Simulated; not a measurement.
# NiO3Bi, PBE: a self-consistent calculation at fixed positions

Program: an electronic-structure code (development build), plane waves with its own PAW datasets. The cell is a known structure type with other elements put in, at an estimated volume. It was generated, and needn't be a real material.

## Input

Lengths are in Å, energies in eV and positions fractional. Keys for the starting density, mixing and convergence are left out.

```yaml
crystal:
  lattice:
    - [3.92792828, 0.0, 0.0]
    - [0.0, 3.92792828, 0.0]
    - [0.0, 0.0, 3.92792828]
  atoms:
    - { symbol: Ni, position: [0.0, 0.0, 0.0], spin: 3.0 }
    - { symbol: O, position: [0.5, 0.0, 0.0] }
    - { symbol: O, position: [0.0, 0.5, 0.0] }
    - { symbol: O, position: [0.0, 0.0, 0.5] }
    - { symbol: Bi, position: [0.5, 0.5, 0.5] }
kpoints:
  mp_grid: { grid: [5, 5, 5], shift: [0.5, 0.5, 0.5] }
magnetization:
  spin_polarized: true
scf:
  occupations: { method: fermi_dirac, width: 0.035 }
hamiltonian:
  pseudopotentials: { kind: paw }
  xc: pbe
basis:
  ecutwfc: 420
```

## Result

- Free energy: -19935.0088 eV per cell, -3987.0018 eV per atom (its zero depends on the PAW datasets)
- Energy extrapolated to zero smearing: -19935.0034 eV per cell
- Valence electrons: 51
- k-points at the start of the run: 10
- Spin: collinear
- Total spin moment of the cell: about 0.7 μB

Electrons near each atom are the smooth valence density's integral over a sphere (radii in Å: Ni 1.38, O 0.95, Bi 1.40). The spheres may overlap, only waves up to 11 Å⁻¹ are summed, and the values aren't ionic charges. The spin moments are the program's own, from other spheres that don't overlap.

| Atom | Electrons | Spin moment, μB |
|---|---|---|
| Ni 1 | 18.25 | 0.61 |
| O 2 | 5.58 | 0.02 |
| O 3 | 5.58 | 0.02 |
| O 4 | 5.58 | 0.02 |
| Bi 5 | 12.33 | 0.00 |

Long-wave Fourier components of the smooth valence density, as the integral over the cell of the density times exp(-iG·r), in electrons:

| h k l | d, Å | Re | Im |
|---|---|---|---|
| 0 0 1 | 3.928 | 10.2 | 0.00 |
| 0 1 0 | 3.928 | 10.2 | 0.00 |
| 1 0 0 | 3.928 | 10.2 | 0.00 |
| 0 1 1 | 2.777 | 15.8 | 0.00 |
| 0 1 -1 | 2.777 | 15.8 | 0.00 |
| 1 0 1 | 2.777 | 15.8 | 0.00 |
| 1 0 -1 | 2.777 | 15.8 | 0.00 |
| 1 1 0 | 2.777 | 15.8 | 0.00 |
| 1 -1 0 | 2.777 | 15.8 | 0.00 |
| 1 1 1 | 2.268 | -4.52 | 0.00 |
| 1 1 -1 | 2.268 | -4.52 | 0.00 |
| 1 -1 1 | 2.268 | -4.52 | 0.00 |
| 1 -1 -1 | 2.268 | -4.52 | 0.00 |
| 0 0 2 | 1.964 | 23.3 | 0.00 |

This state isn't known to be the ground state.
